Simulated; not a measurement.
# Pb3La, r2SCAN: a self-consistent calculation at fixed positions

Program: an electronic-structure code (development build), plane waves with its own PAW datasets. The cell matches entry 1539054 of the Crystallography Open Database, at 1.041 times its volume per atom.

## Input

Lengths are in Å, energies in eV and positions fractional. Keys for the starting density, mixing and convergence are left out.

```yaml
crystal:
  lattice:
    - [4.96888884, 0.0, 0.0]
    - [0.0, 4.96888884, 0.0]
    - [0.0, 0.0, 4.96888884]
  atoms:
    - { symbol: Pb, position: [0.0, 0.5, 0.5] }
    - { symbol: Pb, position: [0.5, 0.0, 0.5] }
    - { symbol: Pb, position: [0.5, 0.5, 0.0] }
    - { symbol: La, position: [0.0, 0.0, 0.0] }
kpoints:
  mp_grid: { grid: [4, 4, 4], shift: [0.5, 0.5, 0.5] }
magnetization:
  spin_polarized: false
scf:
  occupations: { method: cold, width: 0.1197 }
  lower_state_search: "off"
hamiltonian:
  pseudopotentials: { kind: paw }
  xc: r2scan
basis:
  ecutwfc: 500
```

## Result

- Free energy: -42029.5150 eV per cell, -10507.3788 eV per atom (its zero depends on the PAW datasets)
- Energy extrapolated to zero smearing: -42029.5174 eV per cell
- Valence electrons: 53
- k-points at the start of the run: 4
- Spin: not polarised

Electrons near each atom are the smooth valence density's integral over a sphere (radii in Å: Pb 1.40, La 1.40). The spheres may overlap, only waves up to 11 Å⁻¹ are summed, and the values aren't ionic charges.

| Atom | Electrons |
|---|---|
| Pb 1 | 12.04 |
| Pb 2 | 12.04 |
| Pb 3 | 12.04 |
| La 4 | 8.17 |

Long-wave Fourier components of the smooth valence density, as its integral over the cell times exp(-iG·r), in electrons:

| h k l | d, Å | Re | Im |
|---|---|---|---|
| 0 0 1 | 4.969 | -3.64 | 0.00 |
| 0 1 0 | 4.969 | -3.64 | 0.00 |
| 1 0 0 | 4.969 | -3.64 | 0.00 |
| 0 1 1 | 3.514 | -3.76 | 0.00 |
| 0 1 -1 | 3.514 | -3.76 | 0.00 |
| 1 0 1 | 3.514 | -3.76 | 0.00 |
| 1 0 -1 | 3.514 | -3.76 | 0.00 |
| 1 1 0 | 3.514 | -3.76 | 0.00 |
| 1 -1 0 | 3.514 | -3.76 | 0.00 |
| 1 1 1 | 2.869 | 25.0 | 0.00 |
| 1 1 -1 | 2.869 | 25.0 | 0.00 |
| 1 -1 1 | 2.869 | 25.0 | 0.00 |
| 1 -1 -1 | 2.869 | 25.0 | 0.00 |
| 0 0 2 | 2.484 | 20.5 | 0.00 |

This state isn't known to be the ground state.
